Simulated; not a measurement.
# LaO3Mn, a composed functional: a self-consistent calculation at fixed positions

Program: an electronic-structure code (development build), plane waves with its own PAW datasets. The cell is strained, with displaced atoms. It was generated, and needn't be a real material.

## Input

Lengths are in Å, energies in eV and positions fractional. Keys for the starting density, mixing and convergence are left out.

```yaml
crystal:
  lattice:
    - [3.940452, -0.006408, -0.000711]
    - [-0.006408, 3.932731, 0.000792]
    - [-0.000711, 0.000792, 3.936749]
  atoms:
    - { symbol: La, position: [0.015318, 0.965294, 0.012433] }
    - { symbol: O, position: [0.436621, 0.531186, 0.967843] }
    - { symbol: O, position: [0.981729, 0.529286, 0.466794] }
    - { symbol: O, position: [0.483527, 0.946052, 0.406291] }
    - { symbol: Mn, position: [0.528706, 0.492849, 0.422752], spin: 4.5 }
kpoints:
  mp_grid: { grid: [3, 3, 3], shift: [0, 0, 0] }
magnetization:
  spin_polarized: true
scf:
  occupations: { method: fermi_dirac, width: 0.0189 }
  lower_state_search: full
hamiltonian:
  pseudopotentials: { kind: paw }
  xc:
    exchange: pbe
    correlation: pbe
    exx: { coeff: 0.201, omega: 0.119 }
basis:
  ecutwfc: 420
```

## Result

The hybrid ran on the mesh above. Its free energy and density were then corrected to a 5×5×5 mesh, by adding the change that a PBE run showed between the two meshes.

- Free energy: -11858.1863 eV per cell, -2371.6373 eV per atom (its zero depends on the PAW datasets)
- Valence electrons: 44
- Spin: collinear
- Total spin moment of the cell: about 4.1 μB

Electrons near each atom are the smooth valence density's integral over a sphere (radii in Å: La 1.40, O 0.95, Mn 1.40). The spheres may overlap, only waves up to 11 Å⁻¹ are summed, and the values aren't ionic charges. The spin moments are the program's own, from other spheres that don't overlap.

| Atom | Electrons | Spin moment, μB |
|---|---|---|
| La 1 | 8.14 | 0.01 |
| O 2 | 5.76 | 0.02 |
| O 3 | 5.77 | 0.02 |
| O 4 | 5.79 | 0.01 |
| Mn 5 | 15.70 | 3.18 |

Long-wave Fourier components of the smooth valence density, as the integral over the cell of the density times exp(-iG·r), in electrons:

| h k l | d, Å | Re | Im |
|---|---|---|---|
| 1 0 0 | 3.940 | -10.6 | -0.42 |
| 0 0 1 | 3.937 | -8.90 | -8.87 |
| 0 1 0 | 3.933 | -11.4 | 4.44 |
| 1 -1 0 | 2.788 | 8.13 | -1.14 |
| 1 0 -1 | 2.785 | 6.46 | -8.60 |
| 1 0 1 | 2.784 | 8.46 | 1.25 |
| 0 1 1 | 2.783 | 9.31 | 2.05 |
| 0 1 -1 | 2.782 | 8.03 | -2.05 |
| 1 1 0 | 2.779 | 9.15 | -1.58 |
| 1 -1 -1 | 2.276 | 5.07 | 4.09 |
| 1 -1 1 | 2.275 | 2.87 | 2.58 |
| 1 1 1 | 2.270 | 2.93 | 2.20 |
| 1 1 -1 | 2.270 | 5.84 | 3.86 |
| 2 0 0 | 1.970 | 16.1 | 0.56 |

This state isn't known to be the ground state. The atoms' spin moments are those before the correction to the finer mesh.
